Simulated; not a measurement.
# Bi4Ba8Sb8Au, a composed functional: a self-consistent calculation at fixed positions

Program: an electronic-structure code (development build), plane waves with its own PAW datasets. The cell is a crystal's, with a point defect. It was generated, and needn't be a real material.

## Input

Lengths are in Å, energies in eV and positions fractional. Keys for the starting density, mixing and convergence are left out.

```yaml
crystal:
  lattice:
    - [-4.856197, 0.108713, 10.135581]
    - [9.716311, -0.060404, 0.0019]
    - [-0.048346, 8.007612, 0.060967]
  atoms:
    - { symbol: Bi, position: [0.003988, 0.005024, 0.001217] }
    - { symbol: Bi, position: [0.996943, 0.501106, 0.001304] }
    - { symbol: Bi, position: [0.507379, 0.997174, 0.50024] }
    - { symbol: Bi, position: [0.495945, 0.498824, 0.49915] }
    - { symbol: Ba, position: [0.215316, 0.108238, 0.496128] }
    - { symbol: Ba, position: [0.230841, 0.611109, 0.505872] }
    - { symbol: Ba, position: [0.72102, 0.108854, 0.995389] }
    - { symbol: Ba, position: [0.711455, 0.606951, 0.008181] }
    - { symbol: Ba, position: [0.267317, 0.377766, 0.014507] }
    - { symbol: Ba, position: [0.282284, 0.880748, 0.995451] }
    - { symbol: Ba, position: [0.775246, 0.385894, 0.507809] }
    - { symbol: Ba, position: [0.776561, 0.892176, 0.500419] }
    - { symbol: Sb, position: [0.004576, 0.248453, 0.709395] }
    - { symbol: Sb, position: [0.990265, 0.73807, 0.698142] }
    - { symbol: Sb, position: [0.510461, 0.254548, 0.188449] }
    - { symbol: Sb, position: [0.508369, 0.760159, 0.20389] }
    - { symbol: Sb, position: [0.008242, 0.246352, 0.301217] }
    - { symbol: Sb, position: [0.002951, 0.746692, 0.294763] }
    - { symbol: Sb, position: [0.492779, 0.246012, 0.796165] }
    - { symbol: Sb, position: [0.486521, 0.748665, 0.795801] }
    - { symbol: Au, position: [0.49255, 0.015879, 0.781156] }
kpoints:
  mp_grid: { grid: [2, 2, 3], shift: [0.5, 0.5, 0.5] }
magnetization:
  spin_polarized: false
scf:
  occupations: { method: fermi_dirac }
  lower_state_search: "off"
hamiltonian:
  pseudopotentials: { kind: paw }
  xc: { exchange: r2scan, correlation: pbe }
basis:
  ecutwfc: 500
```

## Result

- Free energy: -162514.4771 eV per cell, -7738.7846 eV per atom (its zero depends on the PAW datasets)
- Energy extrapolated to zero smearing: -162514.3215 eV per cell
- Valence electrons: 279
- k-points at the start of the run: 6
- Spin: not polarised

Electrons near each atom are the smooth valence density's integral over a sphere (radii in Å: Bi 1.40, Ba 1.40, Sb 1.40, Au 1.40). The spheres may overlap, only waves up to 11 Å⁻¹ are summed, and the values aren't ionic charges.

| Atom | Electrons |
|---|---|
| Bi 1 | 12.76 |
| Bi 2 | 12.75 |
| Bi 3 | 13.15 |
| Bi 4 | 12.75 |
| Ba 5 | 7.34 |
| Ba 6 | 7.35 |
| Ba 7 | 7.39 |
| Ba 8 | 7.34 |
| Ba 9 | 7.35 |
| Ba 10 | 7.43 |
| Ba 11 | 7.34 |
| Ba 12 | 7.34 |
| Sb 13 | 13.06 |
| Sb 14 | 13.04 |
| Sb 15 | 13.06 |
| Sb 16 | 13.07 |
| Sb 17 | 13.07 |
| Sb 18 | 13.04 |
| Sb 19 | 13.47 |
| Sb 20 | 13.21 |
| Au 21 | 18.73 |

Long-wave Fourier components of the smooth valence density, as its integral over the cell times exp(-iG·r), in electrons:

| h k l | d, Å | Re | Im |
|---|---|---|---|
| 1 0 0 | 10.136 | -18.6 | -1.48 |
| 0 1 0 | 8.763 | 18.0 | -2.36 |
| 1 -1 0 | 8.760 | -18.1 | -0.24 |
| 0 0 1 | 8.006 | 4.34 | 17.3 |
| 1 0 1 | 6.330 | 7.90 | -17.3 |
| 1 0 -1 | 6.236 | 3.86 | 16.2 |
| 1 -1 1 | 5.963 | -1.89 | -20.7 |
| 0 1 -1 | 5.924 | 1.39 | -18.1 |
| 0 1 1 | 5.898 | 5.66 | 13.3 |
| 1 -1 -1 | 5.858 | -6.82 | 15.5 |
| 1 1 0 | 5.549 | -17.9 | -0.23 |
| 2 -1 0 | 5.546 | 21.5 | 0.68 |
| 2 0 0 | 5.068 | 111 | -1.30 |
| 1 -2 0 | 4.858 | -15.0 | 4.17 |

This state isn't known to be the ground state.
